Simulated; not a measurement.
# Co4O12Ba2Ge2, PBE +U: a self-consistent calculation at fixed positions

Program: an electronic-structure code (development build), plane waves with its own PAW datasets. The cell is a known structure type with other elements put in, at an estimated volume. It was generated, and needn't be a real material.

## Input

Lengths are in Å, energies in eV and positions fractional. Keys for the starting density, mixing and convergence are left out.

```yaml
crystal:
  lattice:
    - [3.82340269, 3.82340269, 0.0]
    - [3.82340269, -3.82340269, 0.0]
    - [0.0, 0.0, 7.46601281]
  atoms:
    - { symbol: Co, position: [0.0, 0.5, 0.25], spin: 3.0 }
    - { symbol: Co, position: [0.5, 0.0, 0.25], spin: 3.0 }
    - { symbol: Co, position: [0.0, 0.5, 0.75], spin: 3.0 }
    - { symbol: Co, position: [0.5, 0.0, 0.75], spin: 3.0 }
    - { symbol: O, position: [0.25, 0.25, 0.2217], spin: 0.0 }
    - { symbol: O, position: [0.75, 0.75, 0.2217], spin: 0.0 }
    - { symbol: O, position: [0.25, 0.75, 0.2217], spin: 0.0 }
    - { symbol: O, position: [0.75, 0.25, 0.2217], spin: 0.0 }
    - { symbol: O, position: [0.25, 0.25, 0.7783], spin: 0.0 }
    - { symbol: O, position: [0.75, 0.75, 0.7783], spin: 0.0 }
    - { symbol: O, position: [0.25, 0.75, 0.7783], spin: 0.0 }
    - { symbol: O, position: [0.75, 0.25, 0.7783], spin: 0.0 }
    - { symbol: Ba, position: [0.0, 0.0, 0.0], spin: 0.0 }
    - { symbol: Ba, position: [0.5, 0.5, 0.0], spin: 0.0 }
    - { symbol: Ge, position: [0.0, 0.0, 0.5], spin: 0.0 }
    - { symbol: Ge, position: [0.5, 0.5, 0.5], spin: 0.0 }
    - { symbol: O, position: [0.0, 0.5, 0.0], spin: 0.0 }
    - { symbol: O, position: [0.5, 0.0, 0.0], spin: 0.0 }
    - { symbol: O, position: [0.0, 0.5, 0.5], spin: 0.0 }
    - { symbol: O, position: [0.5, 0.0, 0.5], spin: 0.0 }
kpoints:
  mp_grid: { grid: [4, 4, 3], shift: [0.0, 0.0, 0.5] }
magnetization:
  spin_polarized: true
scf:
  occupations: { method: fermi_dirac }
hamiltonian:
  pseudopotentials: { kind: paw }
  xc: pbe
  hubbard:
    projectors: all-electron-ortho-atomic
    sites:
      - { species: Co, l: d, u_eff: 6.92 }
      - { species: O, l: p, u_eff: 3.76 }
basis:
  ecutwfc: 420
```

## Result

- Free energy: -47758.7385 eV per cell, -2387.9369 eV per atom (its zero depends on the PAW datasets)
- Energy extrapolated to zero smearing: -47758.6552 eV per cell
- Valence electrons: 188
- k-points at the start of the run: 26 (the crystal's symmetry wasn't imposed)
- Spin: collinear
- Total spin moment of the cell: about 4.0 μB

Electrons near each atom are the smooth valence density's integral over a sphere (radii in Å: Co 1.39, O 0.95, Ba 1.40, Ge 1.40). The spheres may overlap, only waves up to 11 Å⁻¹ are summed, and the values aren't ionic charges. The spin moments are the program's own, from other spheres that don't overlap.

| Atom | Electrons | Spin moment, μB |
|---|---|---|
| Co 1 | 17.71 | 2.06 |
| Co 2 | 17.71 | 2.06 |
| Co 3 | 17.71 | 2.06 |
| Co 4 | 17.71 | 2.06 |
| O 5 | 5.70 | -0.34 |
| O 6 | 5.70 | -0.34 |
| O 7 | 5.70 | -0.34 |
| O 8 | 5.70 | -0.34 |
| O 9 | 5.70 | -0.34 |
| O 10 | 5.70 | -0.34 |
| O 11 | 5.70 | -0.34 |
| O 12 | 5.70 | -0.34 |
| Ba 13 | 7.68 | -0.04 |
| Ba 14 | 7.68 | -0.04 |
| Ge 15 | 12.07 | 0.01 |
| Ge 16 | 12.07 | 0.01 |
| O 17 | 5.62 | -0.73 |
| O 18 | 5.62 | -0.73 |
| O 19 | 5.70 | -0.20 |
| O 20 | 5.70 | -0.20 |

Long-wave Fourier components of the smooth valence density, as its integral over the cell times exp(-iG·r), in electrons:

| h k l | d, Å | Re | Im |
|---|---|---|---|
| 0 0 1 | 7.466 | -1.03 | 0.00 |
| 1 0 1 | 4.379 | 0.00 | -0.03 |
| 1 0 -1 | 4.379 | 0.00 | -0.03 |
| 1 1 0 | 3.823 | -43.2 | 0.00 |
| 1 -1 0 | 3.823 | -43.2 | 0.00 |
| 0 0 2 | 3.733 | -41.1 | 0.00 |
| 1 1 1 | 3.403 | -11.1 | 0.00 |
| 1 1 -1 | 3.403 | -11.1 | 0.00 |
| 1 -1 1 | 3.403 | -11.1 | 0.00 |
| 1 -1 -1 | 3.403 | -11.1 | 0.00 |
| 0 2 0 | 2.704 | 53.3 | 0.00 |
| 2 0 0 | 2.704 | 53.0 | 0.00 |
| 1 1 2 | 2.671 | 53.1 | 0.00 |
| 1 1 -2 | 2.671 | 53.1 | 0.00 |

This state isn't known to be the ground state.
